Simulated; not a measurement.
# Hf2H4, PBE: a self-consistent calculation at fixed positions

Program: an electronic-structure code (development build), plane waves with its own PAW datasets. The cell is a known structure type with other elements put in, then strained and with its atoms displaced. It was generated, and needn't be a real material.

## Input

Lengths are in Å, energies in eV and positions fractional. Keys for the starting density, mixing and convergence are left out.

```yaml
crystal:
  lattice:
    - [0.088209, 3.24425, 3.153633]
    - [3.332993, 0.008736, 3.233106]
    - [3.30608, 3.296809, 0.035649]
  atoms:
    - { symbol: Hf, position: [0.987024, 0.966145, 0.035939] }
    - { symbol: Hf, position: [0.235758, 0.216918, 0.300279] }
    - { symbol: H, position: [0.596908, 0.68324, 0.55384] }
    - { symbol: H, position: [0.098389, 0.572043, 0.678049] }
    - { symbol: H, position: [0.623207, 0.645586, 0.13314] }
    - { symbol: H, position: [0.637647, 0.127733, 0.558835] }
kpoints:
  mp_grid: { grid: [5, 5, 5], shift: [0.0, 0.0, 0.0] }
magnetization:
  spin_polarized: false
scf:
  occupations: { method: fermi_dirac }
  lower_state_search: "off"
hamiltonian:
  pseudopotentials: { kind: paw }
  xc: pbe
basis:
  ecutwfc: 420
```

## Result

- Free energy: -31501.1004 eV per cell, -5250.1834 eV per atom (its zero depends on the PAW datasets)
- Energy extrapolated to zero smearing: -31501.0076 eV per cell
- Valence electrons: 56
- k-points at the start of the run: 63
- Spin: not polarised

Electrons near each atom are the smooth valence density's integral over a sphere (radii in Å: Hf 1.40, H 0.66). The spheres may overlap, only waves up to 11 Å⁻¹ are summed, and the values aren't ionic charges.

| Atom | Electrons |
|---|---|
| Hf 1 | 24.07 |
| Hf 2 | 24.07 |
| H 3 | 0.56 |
| H 4 | 0.52 |
| H 5 | 0.52 |
| H 6 | 0.54 |

Long-wave Fourier components of the smooth valence density, as its integral over the cell times exp(-iG·r), in electrons:

| h k l | d, Å | Re | Im |
|---|---|---|---|
| 1 1 1 | 3.789 | 19.1 | 20.0 |
| 0 1 0 | 3.777 | 22.5 | -14.0 |
| 0 0 1 | 3.733 | 11.7 | -22.4 |
| 1 0 0 | 3.654 | 20.0 | -16.6 |
| 0 1 1 | 3.273 | 0.01 | 1.64 |
| 1 0 1 | 3.265 | 1.07 | 1.66 |
| 1 1 0 | 3.174 | -0.47 | -0.10 |
| 1 1 2 | 2.334 | 27.6 | -6.88 |
| 1 2 1 | 2.321 | 27.5 | 6.64 |
| 0 1 -1 | 2.292 | 24.6 | 13.2 |
| 1 -1 0 | 2.290 | 27.8 | -2.97 |
| 2 1 1 | 2.260 | 27.6 | 2.73 |
| 1 0 -1 | 2.239 | 25.7 | 8.90 |
| 1 2 2 | 1.996 | 11.1 | -11.7 |

This state isn't known to be the ground state.
